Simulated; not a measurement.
# Mg2Sb2Sr, PBE: a self-consistent calculation at fixed positions

Program: an electronic-structure code (development build), plane waves with its own PAW datasets. The cell is strained, with displaced atoms. It was generated, and needn't be a real material.

## Input

Lengths are in Å, energies in eV and positions fractional. Keys for the starting density, mixing and convergence are left out.

```yaml
crystal:
  lattice:
    - [4.505495, 0.000189, -0.075131]
    - [-2.252584, 4.029425, 0.076689]
    - [-0.125164, 0.075261, 7.528049]
  atoms:
    - { symbol: Mg, position: [0.372614, 0.671454, 0.632751] }
    - { symbol: Mg, position: [0.689259, 0.323077, 0.38622] }
    - { symbol: Sb, position: [0.35063, 0.675696, 0.267642] }
    - { symbol: Sb, position: [0.62095, 0.339204, 0.721272] }
    - { symbol: Sr, position: [0.022564, 0.022337, 0.990837] }
kpoints:
  mp_grid: { grid: [5, 5, 3], shift: [0.5, 0.5, 0.5] }
magnetization:
  spin_polarized: false
scf:
  occupations: { method: methfessel_paxton, width: 0.0747 }
  lower_state_search: "off"
hamiltonian:
  pseudopotentials: { kind: paw }
  xc: pbe
basis:
  ecutwfc: 420
```

## Result

- Free energy: -20363.3774 eV per cell, -4072.6755 eV per atom (its zero depends on the PAW datasets)
- Energy extrapolated to zero smearing: -20363.3774 eV per cell
- Valence electrons: 60
- k-points at the start of the run: 38
- Spin: not polarised

Electrons near each atom are the smooth valence density's integral over a sphere (radii in Å: Mg 1.40, Sb 1.40, Sr 1.40). The spheres may overlap, only waves up to 11 Å⁻¹ are summed, and the values aren't ionic charges.

| Atom | Electrons |
|---|---|
| Mg 1 | 9.19 |
| Mg 2 | 9.10 |
| Sb 3 | 13.34 |
| Sb 4 | 13.46 |
| Sr 5 | 8.04 |

Long-wave Fourier components of the smooth valence density, as its integral over the cell times exp(-iG·r), in electrons:

| h k l | d, Å | Re | Im |
|---|---|---|---|
| 0 0 1 | 7.524 | -8.66 | 1.10 |
| 0 1 0 | 4.029 | -12.1 | -0.49 |
| 1 0 0 | 3.932 | -16.8 | -0.48 |
| 1 -1 0 | 3.930 | -8.69 | 0.61 |
| 0 0 2 | 3.762 | -14.1 | -0.77 |
| 0 1 1 | 3.581 | 20.3 | -0.52 |
| 1 -1 -1 | 3.540 | 1.92 | -4.36 |
| 0 1 -1 | 3.523 | 3.69 | 1.34 |
| 1 0 -1 | 3.513 | 19.3 | 0.27 |
| 1 0 1 | 3.458 | 6.71 | -5.75 |
| 1 -1 1 | 3.430 | 20.9 | 4.67 |
| 0 1 2 | 2.777 | 19.8 | -1.18 |
| 1 -1 -2 | 2.772 | 1.89 | 1.29 |
| 1 0 -2 | 2.745 | 22.1 | -1.79 |

This state isn't known to be the ground state.
